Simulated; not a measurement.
# Sr4Zn4As6, r2SCAN: a self-consistent calculation at fixed positions

Program: an electronic-structure code (development build), plane waves with its own PAW datasets. The cell matches entry 4328428 of the Crystallography Open Database, at 0.992 times its volume per atom.

## Input

Lengths are in Å, energies in eV and positions fractional. Keys for the starting density, mixing and convergence are left out.

```yaml
crystal:
  lattice:
    - [0.0, 4.264192, 0.0]
    - [8.084751, -2.132096, 0.0]
    - [-1.030651, 2.132096, -9.613184]
  atoms:
    - { symbol: Sr, position: [0.26694, 0.86979, 0.33591] }
    - { symbol: Sr, position: [0.73306, 0.13021, 0.66409] }
    - { symbol: Sr, position: [0.39248, 0.73675, 0.95179] }
    - { symbol: Sr, position: [0.60752, 0.26325, 0.04821] }
    - { symbol: Zn, position: [0.03802, 0.76172, 0.68568] }
    - { symbol: Zn, position: [0.96198, 0.23828, 0.31432] }
    - { symbol: Zn, position: [0.4113, 0.4737, 0.6511] }
    - { symbol: Zn, position: [0.5887, 0.5263, 0.3489] }
    - { symbol: As, position: [0.07517, 0.02567, 0.87533] }
    - { symbol: As, position: [0.92483, 0.97433, 0.12467] }
    - { symbol: As, position: [0.15194, 0.50662, 0.20274] }
    - { symbol: As, position: [0.84806, 0.49338, 0.79726] }
    - { symbol: As, position: [0.3892, 0.23654, 0.45814] }
    - { symbol: As, position: [0.6108, 0.76346, 0.54186] }
kpoints:
  mp_grid: { grid: [5, 3, 2], shift: [0.0, 0.5, 0.0] }
magnetization:
  spin_polarized: false
scf:
  occupations: { method: fermi_dirac }
  lower_state_search: "off"
hamiltonian:
  pseudopotentials: { kind: paw }
  xc: r2scan
basis:
  ecutwfc: 500
```

## Result

- Free energy: -56723.9615 eV per cell, -4051.7115 eV per atom (its zero depends on the PAW datasets)
- Energy extrapolated to zero smearing: -56723.9553 eV per cell
- Valence electrons: 178
- k-points at the start of the run: 16
- Spin: not polarised

Electrons near each atom are the smooth valence density's integral over a sphere (radii in Å: Sr 1.40, Zn 1.40, As 1.40). The spheres may overlap, only waves up to 11 Å⁻¹ are summed, and the values aren't ionic charges.

| Atom | Electrons |
|---|---|
| Sr 1 | 8.09 |
| Sr 2 | 8.09 |
| Sr 3 | 8.04 |
| Sr 4 | 8.04 |
| Zn 5 | 11.30 |
| Zn 6 | 11.30 |
| Zn 7 | 11.27 |
| Zn 8 | 11.27 |
| As 9 | 14.17 |
| As 10 | 14.17 |
| As 11 | 14.26 |
| As 12 | 14.26 |
| As 13 | 14.28 |
| As 14 | 14.28 |

Long-wave Fourier components of the smooth valence density, as its integral over the cell times exp(-iG·r), in electrons:

| h k l | d, Å | Re | Im |
|---|---|---|---|
| 0 0 1 | 9.613 | -13.4 | 0.00 |
| 0 1 0 | 8.039 | -8.19 | 0.00 |
| 0 1 -1 | 6.518 | 28.5 | 0.00 |
| 0 1 1 | 5.867 | -0.78 | 0.00 |
| 0 0 2 | 4.807 | -14.9 | 0.00 |
| 0 1 -2 | 4.334 | 10.2 | 0.00 |
| 1 0 0 | 4.053 | 8.13 | 0.00 |
| 1 -1 1 | 4.053 | 8.13 | 0.00 |
| 0 2 0 | 4.019 | 9.13 | 0.00 |
| 1 0 1 | 4.008 | 19.5 | 0.00 |
| 1 -1 0 | 4.008 | 19.5 | 0.00 |
| 0 1 2 | 3.944 | 34.1 | 0.00 |
| 0 2 -1 | 3.857 | 25.5 | 0.00 |
| 0 2 1 | 3.575 | 35.0 | 0.00 |

This state isn't known to be the ground state.
